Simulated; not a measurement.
# Sr2F12Pb2, PBE: a self-consistent calculation at fixed positions

Program: an electronic-structure code (development build), plane waves with its own PAW datasets. The cell is strained, with displaced atoms. It was generated, and needn't be a real material.

## Input

Lengths are in Å, energies in eV and positions fractional. Keys for the starting density, mixing and convergence are left out.

```yaml
crystal:
  lattice:
    - [5.117558, 0.03847, 0.039096]
    - [0.03847, 5.317181, 0.087136]
    - [0.067237, 0.149854, 9.055152]
  atoms:
    - { symbol: Sr, position: [0.992885, 0.995031, 0.01061] }
    - { symbol: Sr, position: [0.019783, 0.971809, 0.499545] }
    - { symbol: F, position: [0.191054, 0.18377, 0.257427] }
    - { symbol: F, position: [0.82903, 0.174131, 0.759483] }
    - { symbol: F, position: [0.840032, 0.810417, 0.243072] }
    - { symbol: F, position: [0.226196, 0.811472, 0.74534] }
    - { symbol: F, position: [0.765471, 0.803917, 0.750456] }
    - { symbol: F, position: [0.208207, 0.811008, 0.248784] }
    - { symbol: F, position: [0.188699, 0.182176, 0.749075] }
    - { symbol: F, position: [0.809955, 0.191395, 0.266547] }
    - { symbol: F, position: [0.012262, 0.472626, 0.479379] }
    - { symbol: F, position: [0.52442, 0.985693, 0.994297] }
    - { symbol: F, position: [0.510795, 0.509584, 0.993027] }
    - { symbol: F, position: [0.520953, 0.506927, 0.508856] }
    - { symbol: Pb, position: [0.501975, 0.503733, 0.246464] }
    - { symbol: Pb, position: [0.485867, 0.497211, 0.720724] }
kpoints:
  mp_grid: { grid: [4, 4, 2], shift: [0.0, 0.5, 0.5] }
magnetization:
  spin_polarized: false
scf:
  occupations: { method: fermi_dirac }
  lower_state_search: "off"
hamiltonian:
  pseudopotentials: { kind: paw }
  xc: pbe
basis:
  ecutwfc: 420
```

## Result

- Free energy: -40601.0892 eV per cell, -2537.5681 eV per atom (its zero depends on the PAW datasets)
- Energy extrapolated to zero smearing: -40600.9730 eV per cell
- Valence electrons: 132
- k-points at the start of the run: 16
- Spin: not polarised

Electrons near each atom are the smooth valence density's integral over a sphere (radii in Å: Sr 1.40, F 0.96, Pb 1.40). The spheres may overlap, only waves up to 11 Å⁻¹ are summed, and the values aren't ionic charges.

| Atom | Electrons |
|---|---|
| Sr 1 | 7.98 |
| Sr 2 | 7.95 |
| F 3 | 6.64 |
| F 4 | 6.61 |
| F 5 | 6.65 |
| F 6 | 6.68 |
| F 7 | 6.64 |
| F 8 | 6.66 |
| F 9 | 6.62 |
| F 10 | 6.63 |
| F 11 | 6.65 |
| F 12 | 6.63 |
| F 13 | 6.62 |
| F 14 | 6.76 |
| Pb 15 | 11.76 |
| Pb 16 | 12.03 |

Long-wave Fourier components of the smooth valence density, as its integral over the cell times exp(-iG·r), in electrons:

| h k l | d, Å | Re | Im |
|---|---|---|---|
| 0 0 1 | 9.051 | -2.41 | -0.76 |
| 0 1 0 | 5.315 | -0.05 | 2.25 |
| 1 0 0 | 5.117 | -2.91 | -0.59 |
| 0 1 1 | 4.650 | 14.4 | 2.19 |
| 0 0 2 | 4.525 | -31.5 | -1.28 |
| 0 1 -1 | 4.519 | 14.7 | 1.01 |
| 1 0 1 | 4.482 | -11.3 | -1.81 |
| 1 0 -1 | 4.426 | -11.8 | 7.38 |
| 1 1 0 | 3.713 | 35.1 | -4.08 |
| 1 -1 0 | 3.660 | 34.5 | 3.60 |
| 0 1 2 | 3.503 | 0.97 | 2.85 |
| 1 1 1 | 3.476 | 0.27 | 0.33 |
| 1 0 2 | 3.415 | -1.50 | 7.27 |
| 1 -1 -1 | 3.407 | 3.41 | 0.77 |

This state isn't known to be the ground state.
